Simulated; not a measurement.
# Ca2Si2, r2SCAN: a self-consistent calculation at fixed positions

Program: an electronic-structure code (development build), plane waves with its own PAW datasets. The cell is a known structure type with other elements put in, at an estimated volume. It was generated, and needn't be a real material.

## Input

Lengths are in Å, energies in eV and positions fractional. Keys for the starting density, mixing and convergence are left out.

```yaml
crystal:
  lattice:
    - [3.975282, 0.0, 0.0]
    - [1.987641, -5.61173, 0.0]
    - [0.0, 0.0, -4.559133]
  atoms:
    - { symbol: Ca, position: [0.1424, 0.7152, 0.75] }
    - { symbol: Ca, position: [0.8576, 0.2848, 0.25] }
    - { symbol: Si, position: [0.426, 0.148, 0.75] }
    - { symbol: Si, position: [0.574, 0.852, 0.25] }
kpoints:
  mp_grid: { grid: [5, 3, 4], shift: [0.0, 0.0, 0.0] }
magnetization:
  spin_polarized: false
scf:
  occupations: { method: fermi_dirac, width: 0.043 }
  lower_state_search: "off"
hamiltonian:
  pseudopotentials: { kind: paw }
  xc: r2scan
basis:
  ecutwfc: 500
```

## Result

- Free energy: -4922.8517 eV per cell, -1230.7129 eV per atom (its zero depends on the PAW datasets)
- Energy extrapolated to zero smearing: -4922.8433 eV per cell
- Valence electrons: 28
- k-points at the start of the run: 24
- Spin: not polarised

Electrons near each atom are the smooth valence density's integral over a sphere (radii in Å: Ca 1.40, Si 1.40). The spheres may overlap, only waves up to 11 Å⁻¹ are summed, and the values aren't ionic charges.

| Atom | Electrons |
|---|---|
| Ca 1 | 8.42 |
| Ca 2 | 8.42 |
| Si 3 | 3.08 |
| Si 4 | 3.08 |

Long-wave Fourier components of the smooth valence density, as its integral over the cell times exp(-iG·r), in electrons:

| h k l | d, Å | Re | Im |
|---|---|---|---|
| 1 0 0 | 3.747 | 5.16 | 0.00 |
| 1 1 0 | 3.747 | 5.16 | 0.00 |
| 0 1 1 | 3.538 | -9.63 | 0.00 |
| 0 1 -1 | 3.538 | 9.63 | 0.00 |
| 1 0 1 | 2.895 | 9.31 | 0.00 |
| 1 0 -1 | 2.895 | -9.31 | 0.00 |
| 1 1 1 | 2.895 | -9.31 | 0.00 |
| 1 1 -1 | 2.895 | 9.31 | 0.00 |
| 0 2 0 | 2.806 | -10.2 | 0.00 |
| 1 2 0 | 2.724 | -9.44 | 0.00 |
| 1 -1 0 | 2.724 | -9.43 | 0.00 |
| 0 2 1 | 2.390 | 4.39 | 0.00 |
| 0 2 -1 | 2.390 | -4.39 | 0.00 |
| 1 2 1 | 2.339 | -4.34 | 0.00 |

This state isn't known to be the ground state.
